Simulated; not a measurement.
# C2O4PrH2, PBE +U: a self-consistent calculation at fixed positions

Program: an electronic-structure code (development build), plane waves with its own PAW datasets. The cell is a stack of two films. It was generated, and needn't be a real material.

## Input

Lengths are in Å, energies in eV and positions fractional. Keys for the starting density, mixing and convergence are left out.

```yaml
crystal:
  lattice:
    - [3.675476, -0.080334, 0.029758]
    - [1.764112, 3.326313, -0.040462]
    - [0.058167, -0.118031, 7.210023]
  atoms:
    - { symbol: C, position: [0.04741, 0.35502, 0.05739] }
    - { symbol: C, position: [0.072198, 0.324956, 0.314333] }
    - { symbol: O, position: [0.21516, 0.40839, 0.182274] }
    - { symbol: O, position: [0.959954, 0.017253, 0.303424] }
    - { symbol: O, position: [0.662434, 0.645999, 0.385448] }
    - { symbol: O, position: [0.635424, 0.726731, 0.068598] }
    - { symbol: Pr, position: [0.711291, 0.266557, 0.69377] }
    - { symbol: H, position: [0.0233, 0.624822, 0.811088] }
    - { symbol: H, position: [0.281397, 0.003505, 0.601466] }
kpoints:
  mp_grid: { grid: [6, 5, 3], shift: [0.0, 0.5, 0.5] }
magnetization:
  spin_polarized: true
scf:
  occupations: { method: fermi_dirac }
hamiltonian:
  pseudopotentials: { kind: paw }
  xc: pbe
  hubbard: { projectors: atomic, sites: [{ species: Pr, l: f, u_eff: 3.94 }] }
basis:
  ecutwfc: 420
```

## Result

- Free energy: -9724.0662 eV per cell, -1080.4518 eV per atom (its zero depends on the PAW datasets)
- Energy extrapolated to zero smearing: -9724.0130 eV per cell
- Valence electrons: 47
- k-points at the start of the run: 46
- Spin: collinear
- Total spin moment of the cell: about 2.9 μB

Electrons near each atom are the smooth valence density's integral over a sphere (radii in Å: C 1.06, O 0.95, Pr 1.40, H 0.66). The spheres may overlap, only waves up to 11 Å⁻¹ are summed, and the values aren't ionic charges. The spin moments are the program's own, from other spheres that don't overlap.

| Atom | Electrons | Spin moment, μB |
|---|---|---|
| C 1 | 5.00 | 0.03 |
| C 2 | 5.43 | -0.01 |
| O 3 | 6.56 | 0.03 |
| O 4 | 5.70 | 0.13 |
| O 5 | 5.58 | 0.14 |
| O 6 | 5.56 | 0.17 |
| Pr 7 | 10.36 | 1.79 |
| H 8 | 0.65 | 0.03 |
| H 9 | 0.71 | 0.02 |

Eigenvalues of the Hubbard occupation matrices (spin up; spin down):

- Pr 7 4f: 0.01 0.01 0.02 0.03 0.06 1.00 1.00; 0.00 0.00 0.01 0.01 0.01 0.02 0.04

Long-wave Fourier components of the smooth valence density, as its integral over the cell times exp(-iG·r), in electrons:

| h k l | d, Å | Re | Im |
|---|---|---|---|
| 0 0 1 | 7.207 | -0.86 | -9.48 |
| 0 0 2 | 3.603 | -8.52 | -4.08 |
| 0 1 0 | 3.363 | -5.56 | -4.41 |
| 1 0 0 | 3.284 | 3.39 | 7.62 |
| 1 1 0 | 3.166 | -1.49 | -6.00 |
| 0 1 -1 | 3.086 | -7.14 | -0.07 |
| 1 0 1 | 3.022 | -4.36 | -8.70 |
| 0 1 1 | 3.010 | 1.16 | 3.67 |
| 1 0 -1 | 2.956 | 4.45 | 1.56 |
| 1 1 -1 | 2.901 | -3.82 | -6.40 |
| 1 1 1 | 2.896 | -9.73 | 8.15 |
| 0 1 -2 | 2.499 | 3.30 | 4.97 |
| 1 0 2 | 2.463 | -6.98 | 3.89 |
| 0 1 2 | 2.420 | -4.89 | 9.24 |

This state isn't known to be the ground state. An open f shell has many self-consistent states, and a run often ends in a higher one.
